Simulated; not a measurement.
# BSi3Cu4Lu4, PBEsol: a self-consistent calculation at fixed positions

Program: an electronic-structure code (development build), plane waves with its own PAW datasets. The cell is a crystal's, with a point defect. It was generated, and needn't be a real material.

## Input

Lengths are in Å, energies in eV and positions fractional. Keys for the starting density, mixing and convergence are left out.

```yaml
crystal:
  lattice:
    - [6.126249, 3.54592, 0.068762]
    - [-2.015613, 3.500073, -0.016588]
    - [2.128062, 3.532346, 6.950686]
  atoms:
    - { symbol: B, position: [0.279541, 0.659992, 0.755695] }
    - { symbol: Si, position: [0.775589, 0.13282, 0.76948] }
    - { symbol: Si, position: [0.214758, 0.868989, 0.244067] }
    - { symbol: Si, position: [0.721317, 0.357132, 0.236126] }
    - { symbol: Cu, position: [0.034579, 0.375892, 0.2481] }
    - { symbol: Cu, position: [0.54666, 0.859605, 0.261855] }
    - { symbol: Cu, position: [0.464311, 0.072115, 0.767137] }
    - { symbol: Cu, position: [0.968397, 0.603798, 0.769407] }
    - { symbol: Lu, position: [0.989328, 0.987841, 0.999339] }
    - { symbol: Lu, position: [0.515324, 0.552699, 0.006373] }
    - { symbol: Lu, position: [0.235044, 0.310159, 0.506365] }
    - { symbol: Lu, position: [0.755682, 0.771911, 0.494973] }
kpoints:
  mp_grid: { grid: [3, 5, 3], shift: [0.5, 0.0, 0.0] }
magnetization:
  spin_polarized: false
scf:
  occupations: { method: fermi_dirac }
  lower_state_search: "off"
hamiltonian:
  pseudopotentials: { kind: paw }
  xc: pbesol
basis:
  ecutwfc: 420
```

## Result

- Free energy: -86823.1505 eV per cell, -7235.2625 eV per atom (its zero depends on the PAW datasets)
- Energy extrapolated to zero smearing: -86823.0721 eV per cell
- Valence electrons: 191
- k-points at the start of the run: 23
- Spin: not polarised

Electrons near each atom are the smooth valence density's integral over a sphere (radii in Å: B 1.15, Si 1.40, Cu 1.40, Lu 1.40). The spheres may overlap, only waves up to 11 Å⁻¹ are summed, and the values aren't ionic charges.

| Atom | Electrons |
|---|---|
| B 1 | 2.44 |
| Si 2 | 3.70 |
| Si 3 | 3.60 |
| Si 4 | 3.72 |
| Cu 5 | 18.94 |
| Cu 6 | 18.99 |
| Cu 7 | 18.82 |
| Cu 8 | 18.93 |
| Lu 9 | 23.01 |
| Lu 10 | 23.10 |
| Lu 11 | 22.96 |
| Lu 12 | 22.91 |

Long-wave Fourier components of the smooth valence density, as its integral over the cell times exp(-iG·r), in electrons:

| h k l | d, Å | Re | Im |
|---|---|---|---|
| 0 0 1 | 6.923 | 3.93 | -1.39 |
| 1 0 1 | 6.352 | 1.84 | 4.23 |
| 1 0 0 | 6.253 | 3.55 | 5.17 |
| 1 0 2 | 3.901 | -1.42 | 2.12 |
| 0 1 0 | 3.886 | -2.67 | 13.0 |
| 0 1 1 | 3.869 | 4.43 | 9.37 |
| 1 0 -1 | 3.832 | -3.96 | 2.55 |
| 2 0 1 | 3.539 | 45.9 | 3.33 |
| 1 1 1 | 3.511 | 39.0 | -15.3 |
| 1 -1 0 | 3.504 | 31.0 | 20.5 |
| 0 0 2 | 3.462 | 7.01 | 7.44 |
| 2 0 2 | 3.176 | -50.0 | 6.22 |
| 1 -1 1 | 3.148 | 41.7 | -17.4 |
| 1 1 2 | 3.135 | 44.5 | 1.01 |

This state isn't known to be the ground state.
